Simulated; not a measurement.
# Pt4Sb4, PBEsol: a self-consistent calculation at fixed positions

Program: an electronic-structure code (development build), plane waves with its own PAW datasets. The cell is a known structure type with other elements put in, then strained and with its atoms displaced. It was generated, and needn't be a real material.

## Input

Lengths are in Å, energies in eV and positions fractional. Keys for the starting density, mixing and convergence are left out.

```yaml
crystal:
  lattice:
    - [6.585716, 0.000915, 0.001089]
    - [0.000862, 6.19808, -0.00649]
    - [0.000662, -0.00419, 4.004803]
  atoms:
    - { symbol: Pt, position: [0.207582, 0.995399, 0.251653] }
    - { symbol: Pt, position: [0.774403, 0.982979, 0.777582] }
    - { symbol: Pt, position: [0.708269, 0.502366, 0.746327] }
    - { symbol: Pt, position: [0.312295, 0.521912, 0.249512] }
    - { symbol: Sb, position: [0.608474, 0.189163, 0.261684] }
    - { symbol: Sb, position: [0.423472, 0.826026, 0.755466] }
    - { symbol: Sb, position: [0.08521, 0.304604, 0.756654] }
    - { symbol: Sb, position: [0.919005, 0.695117, 0.249902] }
kpoints:
  mp_grid: { grid: [3, 3, 5], shift: [0.0, 0.0, 0.5] }
magnetization:
  spin_polarized: false
scf:
  occupations: { method: fermi_dirac }
  lower_state_search: "off"
hamiltonian:
  pseudopotentials: { kind: paw }
  xc: pbesol
basis:
  ecutwfc: 420
```

## Result

- Free energy: -75169.3259 eV per cell, -9396.1657 eV per atom (its zero depends on the PAW datasets)
- Energy extrapolated to zero smearing: -75169.2505 eV per cell
- Valence electrons: 132
- k-points at the start of the run: 23
- Spin: not polarised

Electrons near each atom are the smooth valence density's integral over a sphere (radii in Å: Pt 1.40, Sb 1.40). The spheres may overlap, only waves up to 11 Å⁻¹ are summed, and the values aren't ionic charges.

| Atom | Electrons |
|---|---|
| Pt 1 | 17.05 |
| Pt 2 | 17.20 |
| Pt 3 | 17.04 |
| Pt 4 | 16.93 |
| Sb 5 | 13.20 |
| Sb 6 | 13.29 |
| Sb 7 | 13.09 |
| Sb 8 | 13.19 |

Long-wave Fourier components of the smooth valence density, as its integral over the cell times exp(-iG·r), in electrons:

| h k l | d, Å | Re | Im |
|---|---|---|---|
| 1 0 0 | 6.586 | -2.70 | 2.91 |
| 0 1 0 | 6.198 | 2.08 | 4.04 |
| 1 1 0 | 4.514 | 1.43 | -1.20 |
| 1 -1 0 | 4.513 | -0.85 | 0.98 |
| 0 0 1 | 4.005 | 1.95 | -0.19 |
| 1 0 1 | 3.422 | -25.1 | -0.05 |
| 1 0 -1 | 3.421 | 27.0 | 2.20 |
| 0 1 -1 | 3.367 | 0.70 | 0.30 |
| 0 1 1 | 3.361 | 3.16 | 1.30 |
| 2 0 0 | 3.293 | -23.1 | -1.80 |
| 0 2 0 | 3.099 | 18.4 | 0.76 |
| 1 -1 1 | 2.998 | -25.9 | 4.19 |
| 1 1 -1 | 2.998 | -28.0 | 9.32 |
| 1 1 1 | 2.994 | 27.0 | -7.09 |

This state isn't known to be the ground state.
